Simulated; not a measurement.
# O4I2Rb2Co2, r2SCAN: a self-consistent calculation at fixed positions

Program: an electronic-structure code (development build), plane waves with its own PAW datasets. The cell is a known structure type with other elements put in, at an estimated volume. It was generated, and needn't be a real material.

## Input

Lengths are in Å, energies in eV and positions fractional. Keys for the starting density, mixing and convergence are left out.

```yaml
crystal:
  lattice:
    - [5.797146, 0.0, 0.0]
    - [2.898573, -6.719062, 0.0]
    - [0.0, 0.0, -5.578646]
  atoms:
    - { symbol: O, position: [0.251, 0.0, 0.0] }
    - { symbol: O, position: [0.749, 0.0, 0.5] }
    - { symbol: O, position: [0.749, 0.0, 0.0] }
    - { symbol: O, position: [0.251, 0.0, 0.5] }
    - { symbol: I, position: [0.748, 0.504, 0.75] }
    - { symbol: I, position: [0.252, 0.496, 0.25] }
    - { symbol: Rb, position: [0.0689, 0.8622, 0.75] }
    - { symbol: Rb, position: [0.9311, 0.1378, 0.25] }
    - { symbol: Co, position: [0.3971, 0.2058, 0.75] }
    - { symbol: Co, position: [0.6029, 0.7942, 0.25] }
kpoints:
  mp_grid: { grid: [4, 3, 3], shift: [0.0, 0.5, 0.0] }
magnetization:
  spin_polarized: false
scf:
  occupations: { method: gaussian, width: 0.0142 }
  lower_state_search: "off"
hamiltonian:
  pseudopotentials: { kind: paw }
  xc: r2scan
basis:
  ecutwfc: 500
```

## Result

- Free energy: -34129.9697 eV per cell, -3412.9970 eV per atom (its zero depends on the PAW datasets)
- Energy extrapolated to zero smearing: -34129.9672 eV per cell
- Valence electrons: 110
- k-points at the start of the run: 14
- Spin: not polarised

Electrons near each atom are the smooth valence density's integral over a sphere (radii in Å: O 0.95, I 1.40, Rb 1.40, Co 1.39). The spheres may overlap, only waves up to 11 Å⁻¹ are summed, and the values aren't ionic charges.

| Atom | Electrons |
|---|---|
| O 1 | 5.42 |
| O 2 | 5.42 |
| O 3 | 5.42 |
| O 4 | 5.42 |
| I 5 | 15.00 |
| I 6 | 15.00 |
| Rb 7 | 7.82 |
| Rb 8 | 7.82 |
| Co 9 | 15.59 |
| Co 10 | 15.59 |

Long-wave Fourier components of the smooth valence density, as its integral over the cell times exp(-iG·r), in electrons:

| h k l | d, Å | Re | Im |
|---|---|---|---|
| 0 1 0 | 6.719 | 11.1 | 0.00 |
| 1 0 0 | 5.323 | -12.2 | 0.00 |
| 1 1 0 | 5.323 | -12.2 | 0.00 |
| 0 1 1 | 4.292 | 17.6 | 0.00 |
| 0 1 -1 | 4.292 | -17.6 | 0.00 |
| 1 0 1 | 3.851 | -3.13 | 0.00 |
| 1 0 -1 | 3.851 | 3.13 | 0.00 |
| 1 1 1 | 3.851 | 3.13 | 0.00 |
| 1 1 -1 | 3.851 | -3.13 | 0.00 |
| 1 2 0 | 3.545 | 12.9 | 0.00 |
| 1 -1 0 | 3.545 | 12.9 | 0.00 |
| 0 2 0 | 3.360 | 17.2 | 0.00 |
| 1 2 1 | 2.992 | -51.3 | 0.00 |
| 1 2 -1 | 2.992 | 51.3 | 0.00 |

This state isn't known to be the ground state.
